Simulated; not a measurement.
# Au3Cd3Ce3, PBE +U: a self-consistent calculation at fixed positions

Program: an electronic-structure code (development build), plane waves with its own PAW datasets. The cell matches entry 1510075 of the Crystallography Open Database, at 1.026 times its volume per atom.

## Input

Lengths are in Å, energies in eV and positions fractional. Keys for the starting density, mixing and convergence are left out.

```yaml
crystal:
  lattice:
    - [7.89586052, 0.0, 0.0]
    - [-3.94793026, 6.83801631, 0.0]
    - [0.0, 0.0, 4.13506249]
  atoms:
    - { symbol: Au, position: [0.0, 0.0, 0.0] }
    - { symbol: Cd, position: [0.7487, 0.0, 0.5] }
    - { symbol: Cd, position: [0.2513, 0.2513, 0.5] }
    - { symbol: Cd, position: [0.0, 0.7487, 0.5] }
    - { symbol: Au, position: [0.3333, 0.6667, 0.5] }
    - { symbol: Au, position: [0.6667, 0.3333, 0.5] }
    - { symbol: Ce, position: [0.40834, 0.0, 0.0], spin: 1.0 }
    - { symbol: Ce, position: [0.59166, 0.59166, 0.0], spin: 1.0 }
    - { symbol: Ce, position: [0.0, 0.40834, 0.0], spin: 1.0 }
kpoints:
  mp_grid: { grid: [3, 3, 4], shift: [0.0, 0.0, 0.5] }
magnetization:
  spin_polarized: true
scf:
  occupations: { method: gaussian, width: 0.0877 }
hamiltonian:
  pseudopotentials: { kind: paw }
  xc: pbe
  hubbard:
    projectors: all-electron-ortho-atomic
    sites: [{ species: Ce, l: f, u_eff: 6.71 }]
basis:
  ecutwfc: 420
```

## Result

- Free energy: -83941.4732 eV per cell, -9326.8304 eV per atom (its zero depends on the PAW datasets)
- Energy extrapolated to zero smearing: -83941.4584 eV per cell
- Valence electrons: 153
- k-points at the start of the run: 8
- Spin: collinear
- Total spin moment of the cell: about 3.6 μB

Electrons near each atom are the smooth valence density's integral over a sphere (radii in Å: Au 1.40, Cd 1.40, Ce 1.40). The spheres may overlap, only waves up to 11 Å⁻¹ are summed, and the values aren't ionic charges. The spin moments are the program's own, from other spheres that don't overlap.

| Atom | Electrons | Spin moment, μB |
|---|---|---|
| Au 1 | 17.89 | 0.01 |
| Cd 2 | 18.80 | 0.01 |
| Cd 3 | 18.79 | 0.01 |
| Cd 4 | 18.80 | 0.01 |
| Au 5 | 17.90 | 0.01 |
| Au 6 | 17.90 | 0.01 |
| Ce 7 | 9.26 | 1.03 |
| Ce 8 | 9.26 | 1.03 |
| Ce 9 | 9.26 | 1.03 |

Long-wave Fourier components of the smooth valence density, as its integral over the cell times exp(-iG·r), in electrons:

| h k l | d, Å | Re | Im |
|---|---|---|---|
| 1 0 0 | 6.838 | 11.5 | 0.00 |
| 0 1 0 | 6.838 | 11.5 | 0.00 |
| 1 -1 0 | 6.838 | 11.4 | 0.00 |
| 0 0 1 | 4.135 | -41.8 | 0.00 |
| 1 1 0 | 3.948 | 18.4 | 18.4 |
| 2 -1 0 | 3.948 | 18.4 | -18.4 |
| 1 -2 0 | 3.948 | 18.4 | 18.4 |
| 1 0 1 | 3.538 | 8.13 | 0.00 |
| 1 0 -1 | 3.538 | 8.13 | 0.00 |
| 0 1 1 | 3.538 | 8.13 | 0.00 |
| 0 1 -1 | 3.538 | 8.13 | 0.00 |
| 1 -1 1 | 3.538 | 8.14 | 0.00 |
| 1 -1 -1 | 3.538 | 8.14 | 0.00 |
| 2 0 0 | 3.419 | -4.58 | 0.00 |

This state isn't known to be the ground state. An open f shell has many self-consistent states, and a run often ends in a higher one.
